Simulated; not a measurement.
# F4B2, RPBE: a self-consistent calculation at fixed positions

Program: an electronic-structure code (development build), plane waves with its own PAW datasets. The cell is a known structure type with other elements put in, at an estimated volume. It was generated, and needn't be a real material.

## Input

Lengths are in Å, energies in eV and positions fractional. Keys for the starting density, mixing and convergence are left out.

```yaml
crystal:
  lattice:
    - [2.966343, 0.0, 0.0]
    - [-1.483172, 2.56893, 0.0]
    - [0.0, 0.0, 7.961283]
  atoms:
    - { symbol: F, position: [0.3333, 0.6667, 0.375] }
    - { symbol: F, position: [0.6666, 0.3333, 0.875] }
    - { symbol: F, position: [0.0, 0.0, 0.625] }
    - { symbol: F, position: [0.0, 0.0, 0.125] }
    - { symbol: B, position: [0.3333, 0.6667, 0.0] }
    - { symbol: B, position: [0.6666, 0.3333, 0.5] }
kpoints:
  mp_grid: { grid: [7, 7, 3], shift: [0.0, 0.0, 0.0] }
magnetization:
  spin_polarized: false
scf:
  occupations: { method: gaussian, width: 0.0128 }
  lower_state_search: "off"
hamiltonian:
  pseudopotentials: { kind: paw }
  xc: rpbe
basis:
  ecutwfc: 420
```

## Result

- Free energy: -3546.5525 eV per cell, -591.0921 eV per atom (its zero depends on the PAW datasets)
- Energy extrapolated to zero smearing: -3546.5522 eV per cell
- Valence electrons: 34
- k-points at the start of the run: 44
- Spin: not polarised

Electrons near each atom are the smooth valence density's integral over a sphere (radii in Å: F 0.96, B 1.15). The spheres may overlap, only waves up to 11 Å⁻¹ are summed, and the values aren't ionic charges.

| Atom | Electrons |
|---|---|
| F 1 | 6.62 |
| F 2 | 6.62 |
| F 3 | 6.62 |
| F 4 | 6.62 |
| B 5 | 2.07 |
| B 6 | 2.07 |

Long-wave Fourier components of the smooth valence density, as its integral over the cell times exp(-iG·r), in electrons:

| h k l | d, Å | Re | Im |
|---|---|---|---|
| 0 0 2 | 3.981 | 3.13 | 0.00 |
| 0 1 0 | 2.569 | 4.17 | 0.00 |
| 1 0 0 | 2.569 | 4.17 | 0.00 |
| 1 -1 0 | 2.569 | 4.17 | 0.00 |
| 0 1 1 | 2.445 | 5.82 | -4.66 |
| 0 1 -1 | 2.445 | -5.82 | -4.66 |
| 1 0 1 | 2.445 | -5.82 | 4.66 |
| 1 0 -1 | 2.445 | 5.82 | 4.66 |
| 1 -1 1 | 2.445 | 5.82 | -4.66 |
| 1 -1 -1 | 2.445 | -5.82 | -4.66 |
| 0 1 2 | 2.159 | -0.46 | -12.8 |
| 0 1 -2 | 2.159 | -0.46 | 12.8 |
| 1 0 2 | 2.159 | -0.46 | -12.8 |
| 1 0 -2 | 2.159 | -0.46 | 12.8 |

This state isn't known to be the ground state.
